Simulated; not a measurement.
# Li4Co2Sn2S8, r2SCAN: a self-consistent calculation at fixed positions

Program: an electronic-structure code (development build), plane waves with its own PAW datasets. The cell is strained, with displaced atoms. It was generated, and needn't be a real material.

## Input

Lengths are in Å, energies in eV and positions fractional. Keys for the starting density, mixing and convergence are left out.

```yaml
crystal:
  lattice:
    - [6.378555, -0.020737, -0.027455]
    - [-0.021964, 6.742937, -0.001183]
    - [-0.032699, -0.001403, 7.981004]
  atoms:
    - { symbol: Li, position: [0.279791, 0.180923, 0.445774] }
    - { symbol: Li, position: [0.807747, 0.830536, 0.957016] }
    - { symbol: Li, position: [0.303792, 0.662687, 0.214289] }
    - { symbol: Li, position: [0.843511, 0.356168, 0.702478] }
    - { symbol: Co, position: [0.803975, 0.32122, 0.2014] }
    - { symbol: Co, position: [0.292509, 0.682605, 0.715514] }
    - { symbol: Sn, position: [0.297316, 0.144434, 0.956128] }
    - { symbol: Sn, position: [0.800689, 0.84467, 0.46306] }
    - { symbol: S, position: [0.413305, 0.323173, 0.186189] }
    - { symbol: S, position: [0.931854, 0.682898, 0.711425] }
    - { symbol: S, position: [0.932133, 0.19306, 0.950064] }
    - { symbol: S, position: [0.435035, 0.807819, 0.464895] }
    - { symbol: S, position: [0.421051, 0.85484, 0.961308] }
    - { symbol: S, position: [0.923671, 0.169047, 0.450507] }
    - { symbol: S, position: [0.423754, 0.346638, 0.695441] }
    - { symbol: S, position: [0.884451, 0.650778, 0.222249] }
kpoints:
  mp_grid: { grid: [3, 3, 3], shift: [0.5, 0.5, 0.5] }
magnetization:
  spin_polarized: false
scf:
  occupations: { method: fermi_dirac }
  lower_state_search: "off"
hamiltonian:
  pseudopotentials: { kind: paw }
  xc: r2scan
basis:
  ecutwfc: 500
```

## Result

- Free energy: -30416.3426 eV per cell, -1901.0214 eV per atom (its zero depends on the PAW datasets)
- Energy extrapolated to zero smearing: -30416.0169 eV per cell
- Valence electrons: 122
- k-points at the start of the run: 14
- Spin: not polarised

Electrons near each atom are the smooth valence density's integral over a sphere (radii in Å: Li 1.40, Co 1.39, Sn 1.40, S 1.32). The spheres may overlap, only waves up to 11 Å⁻¹ are summed, and the values aren't ionic charges.

| Atom | Electrons |
|---|---|
| Li 1 | 2.85 |
| Li 2 | 2.79 |
| Li 3 | 2.75 |
| Li 4 | 2.94 |
| Co 5 | 16.37 |
| Co 6 | 16.35 |
| Sn 7 | 12.63 |
| Sn 8 | 12.45 |
| S 9 | 5.42 |
| S 10 | 5.44 |
| S 11 | 5.43 |
| S 12 | 5.41 |
| S 13 | 5.61 |
| S 14 | 5.45 |
| S 15 | 5.25 |
| S 16 | 5.39 |

Long-wave Fourier components of the smooth valence density, as its integral over the cell times exp(-iG·r), in electrons:

| h k l | d, Å | Re | Im |
|---|---|---|---|
| 0 0 1 | 7.981 | 0.98 | 0.85 |
| 0 1 0 | 6.743 | -0.76 | 0.25 |
| 1 0 0 | 6.378 | 1.82 | -0.32 |
| 0 1 -1 | 5.152 | 20.7 | -21.8 |
| 0 1 1 | 5.150 | -19.0 | -20.3 |
| 1 0 -1 | 5.003 | -32.3 | -2.96 |
| 1 0 1 | 4.962 | 24.8 | -17.8 |
| 1 -1 0 | 4.649 | -8.36 | 3.05 |
| 1 1 0 | 4.619 | 6.58 | -5.62 |
| 1 -1 -1 | 4.027 | 0.29 | -12.9 |
| 1 1 -1 | 4.009 | 5.00 | -15.7 |
| 1 -1 1 | 4.007 | -12.0 | -11.2 |
| 0 0 2 | 3.990 | -6.92 | -4.50 |
| 1 1 1 | 3.986 | -12.1 | -9.16 |

This state isn't known to be the ground state.
